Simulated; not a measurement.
# TaCuN2, a composed functional: a self-consistent calculation at fixed positions

Program: an electronic-structure code (development build), plane waves with its own PAW datasets. The cell is strained, with displaced atoms. It was generated, and needn't be a real material.

## Input

Lengths are in Å, energies in eV and positions fractional. Keys for the starting density, mixing and convergence are left out.

```yaml
crystal:
  lattice:
    - [3.130773, -0.069191, -0.005902]
    - [-1.625308, 2.78109, 0.08982]
    - [0.029007, -1.645071, 5.690208]
  atoms:
    - { symbol: Ta, position: [0.505344, 0.022247, 0.521288] }
    - { symbol: Cu, position: [0.012883, 0.998705, 0.002981], spin: 1.0 }
    - { symbol: "N", position: [0.108565, 0.23285, 0.366917] }
    - { symbol: "N", position: [0.904582, 0.793317, 0.637312] }
kpoints:
  mp_grid: { grid: [4, 4, 2], shift: [0, 0, 0] }
magnetization:
  spin_polarized: true
scf:
  occupations: { method: gaussian, width: 0.1789 }
hamiltonian:
  pseudopotentials: { kind: paw }
  xc:
    exchange: pbe
    correlation: pbe
    exx: { coeff: 0.365, omega: 0.215 }
basis:
  ecutwfc: 420
```

## Result

The hybrid ran on the mesh above. Its free energy and density were then corrected to a 7×7×3 mesh, by adding the change that a PBE run showed between the two meshes.

- Free energy: -17324.3837 eV per cell, -4331.0959 eV per atom (its zero depends on the PAW datasets)
- Valence electrons: 42
- k-points at the start of the run: 20
- Spin: collinear, with every site's spin moment under 0.01 μB

Electrons near each atom are the smooth valence density's integral over a sphere (radii in Å: Ta 1.40, Cu 1.40, N 1.02). The spheres may overlap, only waves up to 11 Å⁻¹ are summed, and the values aren't ionic charges.

| Atom | Electrons |
|---|---|
| Ta 1 | 12.38 |
| Cu 2 | 18.40 |
| N 3 | 5.22 |
| N 4 | 5.43 |

Long-wave Fourier components of the smooth valence density, as its integral over the cell times exp(-iG·r), in electrons:

| h k l | d, Å | Re | Im |
|---|---|---|---|
| 0 0 1 | 5.739 | 1.11 | 1.08 |
| 0 0 2 | 2.870 | 19.4 | -2.16 |
| 1 -1 0 | 2.749 | 13.1 | -1.67 |
| 0 1 -1 | 2.680 | 12.2 | 0.11 |
| 0 1 0 | 2.661 | 20.5 | -0.75 |
| 1 0 0 | 2.648 | 13.3 | -1.14 |
| 1 -1 1 | 2.611 | 19.1 | -1.58 |
| 1 0 -1 | 2.527 | 18.0 | -0.35 |
| 1 -1 -1 | 2.366 | 11.9 | -0.12 |
| 1 0 1 | 2.298 | 11.9 | -1.69 |
| 0 1 -2 | 2.248 | 11.7 | 1.38 |
| 0 1 1 | 2.214 | 3.91 | 1.45 |
| 1 -1 2 | 2.123 | 4.43 | -0.93 |
| 1 0 -2 | 2.079 | 5.10 | -1.33 |

This state isn't known to be the ground state.
